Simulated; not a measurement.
# WCa, PBE with spin-orbit coupling: a self-consistent calculation at fixed positions

Program: an electronic-structure code (development build), plane waves with its own PAW datasets. The cell is a known structure type with other elements put in, at an estimated volume. It was generated, and needn't be a real material.

## Input

Lengths are in Å, energies in eV and positions fractional. Keys for the starting density, mixing and convergence are left out.

```yaml
crystal:
  lattice:
    - [1.78302688, 3.08829174, 0.0]
    - [-1.78302688, 3.08829174, 0.0]
    - [0.0, 0.0, 3.48082212]
  atoms:
    - { symbol: W, position: [0.0, 0.0, 0.0], spin: 1, spin_axis: [-0.33825, 0.30108, -0.89159] }
    - { symbol: Ca, position: [0.66667, 0.66666, 0.5] }
kpoints:
  mp_grid: { grid: [6, 6, 5], shift: [0.0, 0.0, 0.5] }
magnetization:
  noncollinear: true
  spin_orbit: true
scf:
  occupations: { method: gaussian, width: 0.0369 }
hamiltonian:
  pseudopotentials: { kind: paw_fr }
  xc: pbe
basis:
  ecutwfc: 420
```

## Result

- Free energy: -12221.0590 eV per cell, -6110.5295 eV per atom (its zero depends on the PAW datasets)
- Energy extrapolated to zero smearing: -12221.0584 eV per cell
- Valence electrons: 24
- k-points at the start of the run: 180
- Spin: spinor wavefunctions
- Total spin moment of the cell: about (-0.8, 0.7, 0.0) μB

Electrons near each atom are the smooth valence density's integral over a sphere (radii in Å: W 1.40, Ca 1.40). The spheres may overlap, only waves up to 11 Å⁻¹ are summed, and the values aren't ionic charges. The spin moments are the program's own, under a smooth weight round each atom that overlaps its neighbours', so an atom can show some of a neighbour's spin and they needn't add up to the total.

| Atom | Electrons | Spin moment (x, y, z), μB |
|---|---|---|
| W 1 | 12.37 | -0.46, 0.38, 0.00 |
| Ca 2 | 9.21 | -0.10, 0.09, 0.00 |

Long-wave Fourier components of the smooth valence density, as its integral over the cell times exp(-iG·r), in electrons:

| h k l | d, Å | Re | Im |
|---|---|---|---|
| 0 0 1 | 3.481 | 2.11 | 0.00 |
| 0 1 0 | 3.088 | 4.65 | 5.04 |
| 1 0 0 | 3.088 | 4.65 | 5.04 |
| 1 1 0 | 3.088 | 4.65 | -5.04 |
| 0 1 1 | 2.310 | 7.21 | -3.77 |
| 0 1 -1 | 2.310 | 7.21 | -3.77 |
| 1 0 1 | 2.310 | 7.21 | -3.77 |
| 1 0 -1 | 2.310 | 7.21 | -3.77 |
| 1 1 1 | 2.310 | 7.21 | 3.77 |
| 1 1 -1 | 2.310 | 7.21 | 3.77 |
| 1 -1 0 | 1.783 | 6.12 | 0.00 |
| 1 2 0 | 1.783 | 6.12 | 0.00 |
| 2 1 0 | 1.783 | 6.12 | 0.00 |
| 0 0 2 | 1.740 | 5.66 | 0.00 |

This state isn't known to be the ground state.
